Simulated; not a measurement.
# CeS, revPBE +U with spin-orbit coupling: a self-consistent calculation at fixed positions

Program: an electronic-structure code (development build), plane waves with its own PAW datasets. The cell is a known structure type with other elements put in, at an estimated volume. It was generated, and needn't be a real material.

## Input

Lengths are in Å, energies in eV and positions fractional. Keys for the starting density, mixing and convergence are left out.

```yaml
crystal:
  lattice:
    - [0.0, 2.901152, 2.901152]
    - [2.901152, 0.0, 2.901152]
    - [2.901152, 2.901152, 0.0]
  atoms:
    - { symbol: Ce, position: [0.0, 0.0, 0.0], spin: 1, spin_axis: [0.0, 0.70711, 0.70711] }
    - { symbol: S, position: [0.5, 0.5, 0.5] }
kpoints:
  mp_grid: { grid: [5, 5, 5], shift: [0.0, 0.0, 0.0] }
magnetization:
  noncollinear: true
  spin_orbit: true
scf:
  occupations: { method: fermi_dirac, width: 0.0629 }
hamiltonian:
  pseudopotentials: { kind: paw_fr }
  xc: revpbe
  hubbard:
    projectors: all-electron-ortho-atomic
    sites: [{ species: Ce, l: f, u_eff: 7.44 }]
basis:
  ecutwfc: 420
```

## Result

- Free energy: -7496.3032 eV per cell, -3748.1516 eV per atom (its zero depends on the PAW datasets)
- Energy extrapolated to zero smearing: -7496.2956 eV per cell
- Valence electrons: 18
- k-points at the start of the run: 27
- Spin: spinor wavefunctions
- Total spin moment of the cell: about (0.0, 0.3, 0.3) μB

Electrons near each atom are the smooth valence density's integral over a sphere (radii in Å: Ce 1.40, S 1.32). The spheres may overlap, only waves up to 11 Å⁻¹ are summed, and the values aren't ionic charges. The spin moments are the program's own, under a smooth weight round each atom that overlaps its neighbours', so an atom can show some of a neighbour's spin and they needn't add up to the total.

| Atom | Electrons | Spin moment (x, y, z), μB |
|---|---|---|
| Ce 1 | 9.34 | 0.00, 0.23, 0.23 |
| S 2 | 5.47 | 0.00, 0.01, 0.01 |

Eigenvalues of the Hubbard occupation matrices (spin and orbital together):

- Ce 1 4f: 0.00 0.00 0.00 0.00 0.00 0.00 0.00 0.01 0.01 0.01 0.01 0.01 0.01 1.00

Long-wave Fourier components of the smooth valence density, as its integral over the cell times exp(-iG·r), in electrons:

| h k l | d, Å | Re | Im |
|---|---|---|---|
| 0 0 1 | 3.350 | 2.26 | 0.00 |
| 0 1 0 | 3.350 | 2.26 | 0.00 |
| 1 0 0 | 3.350 | 2.26 | 0.00 |
| 1 1 1 | 3.350 | 2.26 | 0.00 |
| 0 1 1 | 2.901 | 6.81 | 0.00 |
| 1 0 1 | 2.901 | 6.82 | 0.00 |
| 1 1 0 | 2.901 | 6.82 | 0.00 |
| 0 1 -1 | 2.051 | 2.63 | 0.00 |
| 1 0 -1 | 2.051 | 2.63 | 0.00 |
| 1 1 2 | 2.051 | 2.63 | 0.00 |
| 1 2 1 | 2.051 | 2.63 | 0.00 |
| 1 -1 0 | 2.051 | 2.63 | 0.00 |
| 2 1 1 | 2.051 | 2.62 | 0.00 |
| 0 1 2 | 1.750 | 0.38 | 0.00 |

This state isn't known to be the ground state. An open f shell has many self-consistent states, and a run often ends in a higher one.
